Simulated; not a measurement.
# Li6Pr2Sb4, PBEsol: a self-consistent calculation at fixed positions

Program: an electronic-structure code (development build), plane waves with its own PAW datasets. The cell is a known structure type with other elements put in, at an estimated volume. It was generated, and needn't be a real material.

## Input

Lengths are in Å, energies in eV and positions fractional. Keys for the starting density, mixing and convergence are left out.

```yaml
crystal:
  lattice:
    - [0.0, 7.96994313, 0.0]
    - [-2.30072676, 3.98497156, 7.33026377]
    - [2.30072676, 3.98497156, 7.33026377]
  atoms:
    - { symbol: Li, position: [0.01135, 0.32205, 0.32195] }
    - { symbol: Li, position: [0.51135, 0.82205, 0.82195] }
    - { symbol: Li, position: [0.48865, 0.17795, 0.17805] }
    - { symbol: Li, position: [0.98865, 0.67795, 0.67805] }
    - { symbol: Li, position: [0.25, 0.75, 0.75] }
    - { symbol: Li, position: [0.75, 0.25, 0.25] }
    - { symbol: Pr, position: [0.0, 0.0, 0.0], spin: 2.0 }
    - { symbol: Pr, position: [0.5, 0.5, 0.5], spin: 2.0 }
    - { symbol: Sb, position: [0.207255, 0.126145, 0.126045] }
    - { symbol: Sb, position: [0.707255, 0.626145, 0.626045] }
    - { symbol: Sb, position: [0.292745, 0.373855, 0.373955] }
    - { symbol: Sb, position: [0.792745, 0.873855, 0.873955] }
kpoints:
  mp_grid: { grid: [3, 4, 4], shift: [0.5, 0.5, 0.5] }
magnetization:
  spin_polarized: true
scf:
  occupations: { method: fermi_dirac }
hamiltonian:
  pseudopotentials: { kind: paw }
  xc: pbesol
basis:
  ecutwfc: 420
```

## Result

- Free energy: -40543.3350 eV per cell, -3378.6113 eV per atom (its zero depends on the PAW datasets)
- Energy extrapolated to zero smearing: -40543.1078 eV per cell
- Valence electrons: 104
- k-points at the start of the run: 24
- Spin: collinear
- Total spin moment of the cell: about 4.0 μB

Electrons near each atom are the smooth valence density's integral over a sphere (radii in Å: Li 1.40, Pr 1.40, Sb 1.40). The spheres may overlap, only waves up to 11 Å⁻¹ are summed, and the values aren't ionic charges. The spin moments are the program's own, from other spheres that don't overlap.

| Atom | Electrons | Spin moment, μB |
|---|---|---|
| Li 1 | 2.78 | -0.01 |
| Li 2 | 2.78 | -0.01 |
| Li 3 | 2.78 | -0.01 |
| Li 4 | 2.78 | -0.01 |
| Li 5 | 2.53 | 0.00 |
| Li 6 | 2.53 | 0.00 |
| Pr 7 | 10.40 | 2.12 |
| Pr 8 | 10.40 | 2.12 |
| Sb 9 | 13.24 | -0.04 |
| Sb 10 | 13.24 | -0.04 |
| Sb 11 | 13.24 | -0.04 |
| Sb 12 | 13.24 | -0.04 |

Long-wave Fourier components of the smooth valence density, as its integral over the cell times exp(-iG·r), in electrons:

| h k l | d, Å | Re | Im |
|---|---|---|---|
| 0 1 1 | 7.330 | 9.36 | 0.00 |
| 1 0 1 | 3.985 | -6.51 | 0.00 |
| 1 1 0 | 3.985 | -6.54 | 0.00 |
| 2 1 1 | 3.985 | -6.50 | 0.00 |
| 0 2 2 | 3.665 | -25.1 | 0.00 |
| 1 0 -1 | 3.501 | 41.7 | 0.00 |
| 1 -1 0 | 3.501 | 41.7 | 0.00 |
| 1 1 2 | 3.501 | -17.0 | 0.00 |
| 1 2 1 | 3.501 | -16.9 | 0.00 |
| 2 0 0 | 3.501 | -16.9 | 0.00 |
| 2 2 2 | 3.501 | 41.7 | 0.00 |
| 1 -1 -2 | 2.698 | 35.1 | 0.00 |
| 1 -2 -1 | 2.698 | 35.1 | 0.00 |
| 1 2 3 | 2.698 | 24.8 | 0.00 |

This state isn't known to be the ground state. An open f shell has many self-consistent states, and a run often ends in a higher one.
